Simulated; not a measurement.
# F6KAgCsH, a composed functional: a self-consistent calculation at fixed positions

Program: an electronic-structure code (development build), plane waves with its own PAW datasets. The cell is a crystal's, with a point defect. It was generated, and needn't be a real material.

## Input

Lengths are in Å, energies in eV and positions fractional. Keys for the starting density, mixing and convergence are left out.

```yaml
crystal:
  lattice:
    - [-0.107411, 4.305012, 4.295626]
    - [4.135239, -0.006402, 4.194617]
    - [4.094643, 4.163407, 0.034195]
  atoms:
    - { symbol: F, position: [0.798489, 0.231318, 0.180791] }
    - { symbol: F, position: [0.249517, 0.756359, 0.223076] }
    - { symbol: F, position: [0.187083, 0.792198, 0.771901] }
    - { symbol: F, position: [0.795406, 0.232642, 0.760282] }
    - { symbol: F, position: [0.256488, 0.258725, 0.812512] }
    - { symbol: F, position: [0.77212, 0.850285, 0.223298] }
    - { symbol: K, position: [0.464352, 0.538514, 0.52077] }
    - { symbol: Ag, position: [0.027838, 0.98297, 0.982092] }
    - { symbol: Cs, position: [0.26805, 0.263093, 0.217862] }
    - { symbol: H, position: [0.768541, 0.755803, 0.720164] }
kpoints:
  mp_grid: { grid: [2, 2, 2], shift: [0, 0, 0] }
magnetization:
  spin_polarized: false
scf:
  occupations: { method: fermi_dirac }
hamiltonian:
  pseudopotentials: { kind: paw }
  xc:
    exchange: pbe
    correlation: pbe
    exx: [{ coeff: 0.251, omega: 0.502 }, { coeff: 0.053 }]
basis:
  ecutwfc: 420
```

## Result

The hybrid ran on the mesh above. Its free energy and density were then corrected to a 4×4×4 mesh, by adding the change that a PBE run showed between the two meshes.

- Free energy: -19662.2579 eV per cell, -1966.2258 eV per atom (its zero depends on the PAW datasets)
- Valence electrons: 80
- k-points at the start of the run: 8
- Spin: not polarised

Electrons near each atom are the smooth valence density's integral over a sphere (radii in Å: F 0.96, K 1.40, Ag 1.40, Cs 1.40, H 0.66). The spheres may overlap, only waves up to 11 Å⁻¹ are summed, and the values aren't ionic charges.

| Atom | Electrons |
|---|---|
| F 1 | 6.73 |
| F 2 | 6.76 |
| F 3 | 6.93 |
| F 4 | 6.73 |
| F 5 | 6.77 |
| F 6 | 6.88 |
| K 7 | 8.23 |
| Ag 8 | 20.01 |
| Cs 9 | 6.78 |
| H 10 | 0.37 |

Long-wave Fourier components of the smooth valence density, as its integral over the cell times exp(-iG·r), in electrons:

| h k l | d, Å | Re | Im |
|---|---|---|---|
| 1 0 0 | 4.997 | 15.0 | -9.50 |
| 0 1 0 | 4.841 | 15.1 | -3.16 |
| 1 1 1 | 4.829 | 13.3 | 6.24 |
| 0 0 1 | 4.779 | 18.2 | -1.96 |
| 1 0 1 | 4.234 | 27.6 | 0.19 |
| 1 1 0 | 4.226 | 29.6 | 3.20 |
| 0 1 1 | 4.166 | 27.5 | -5.06 |
| 2 1 1 | 3.039 | 12.4 | 8.72 |
| 1 -1 0 | 3.023 | 10.4 | 2.17 |
| 1 0 -1 | 2.990 | 11.5 | -4.27 |
| 0 1 -1 | 2.945 | 11.1 | -1.64 |
| 1 2 1 | 2.945 | 14.0 | 6.96 |
| 1 1 2 | 2.919 | 8.44 | -7.91 |
| 2 0 1 | 2.600 | 4.85 | 0.10 |

This state isn't known to be the ground state.
